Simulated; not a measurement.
# Pd2SmAl3, PBE: a self-consistent calculation at fixed positions

Program: an electronic-structure code (development build), plane waves with its own PAW datasets. The cell is strained, with displaced atoms. It was generated, and needn't be a real material.

## Input

Lengths are in Å, energies in eV and positions fractional. Keys for the starting density, mixing and convergence are left out.

```yaml
crystal:
  lattice:
    - [2.539273, 4.464856, -0.132183]
    - [-2.944407, 4.698761, -0.191409]
    - [0.04595, -0.144948, 4.070074]
  atoms:
    - { symbol: Pd, position: [0.337456, 0.340564, 0.992695] }
    - { symbol: Pd, position: [0.666225, 0.650758, 0.99402] }
    - { symbol: Sm, position: [0.004986, 0.988606, 0.964242] }
    - { symbol: Al, position: [0.526829, 0.484314, 0.498522] }
    - { symbol: Al, position: [0.520357, 0.001305, 0.525687] }
    - { symbol: Al, position: [0.011042, 0.500937, 0.511423] }
kpoints:
  mp_grid: { grid: [4, 4, 5], shift: [0.5, 0.0, 0.5] }
magnetization:
  spin_polarized: false
scf:
  occupations: { method: fermi_dirac }
  lower_state_search: "off"
hamiltonian:
  pseudopotentials: { kind: paw }
  xc: pbe
basis:
  ecutwfc: 420
```

## Result

- Free energy: -23802.4164 eV per cell, -3967.0694 eV per atom (its zero depends on the PAW datasets)
- Energy extrapolated to zero smearing: -23802.0134 eV per cell
- Valence electrons: 61
- k-points at the start of the run: 40
- Spin: not polarised

Electrons near each atom are the smooth valence density's integral over a sphere (radii in Å: Pd 1.40, Sm 1.40, Al 1.40). The spheres may overlap, only waves up to 11 Å⁻¹ are summed, and the values aren't ionic charges.

| Atom | Electrons |
|---|---|
| Pd 1 | 17.61 |
| Pd 2 | 17.60 |
| Sm 3 | 13.72 |
| Al 4 | 2.57 |
| Al 5 | 2.34 |
| Al 6 | 2.51 |

Long-wave Fourier components of the smooth valence density, as its integral over the cell times exp(-iG·r), in electrons:

| h k l | d, Å | Re | Im |
|---|---|---|---|
| 0 1 0 | 4.877 | -6.43 | 0.24 |
| 1 1 0 | 4.561 | -2.15 | 0.52 |
| 1 0 0 | 4.522 | -4.77 | 0.17 |
| 0 0 1 | 4.062 | 35.2 | 3.96 |
| 0 1 -1 | 3.205 | -4.05 | -1.20 |
| 1 1 -1 | 3.144 | -0.62 | -1.32 |
| 1 0 -1 | 3.052 | -3.14 | -1.66 |
| 0 1 1 | 3.043 | -4.16 | 1.76 |
| 1 0 1 | 2.992 | -2.92 | 1.11 |
| 1 1 1 | 2.934 | -1.17 | 1.43 |
| 1 2 0 | 2.759 | 28.9 | 1.85 |
| 1 -1 0 | 2.734 | 28.9 | -1.65 |
| 2 1 0 | 2.566 | 27.1 | 0.19 |
| 0 2 0 | 2.439 | 0.00 | 0.59 |

This state isn't known to be the ground state.
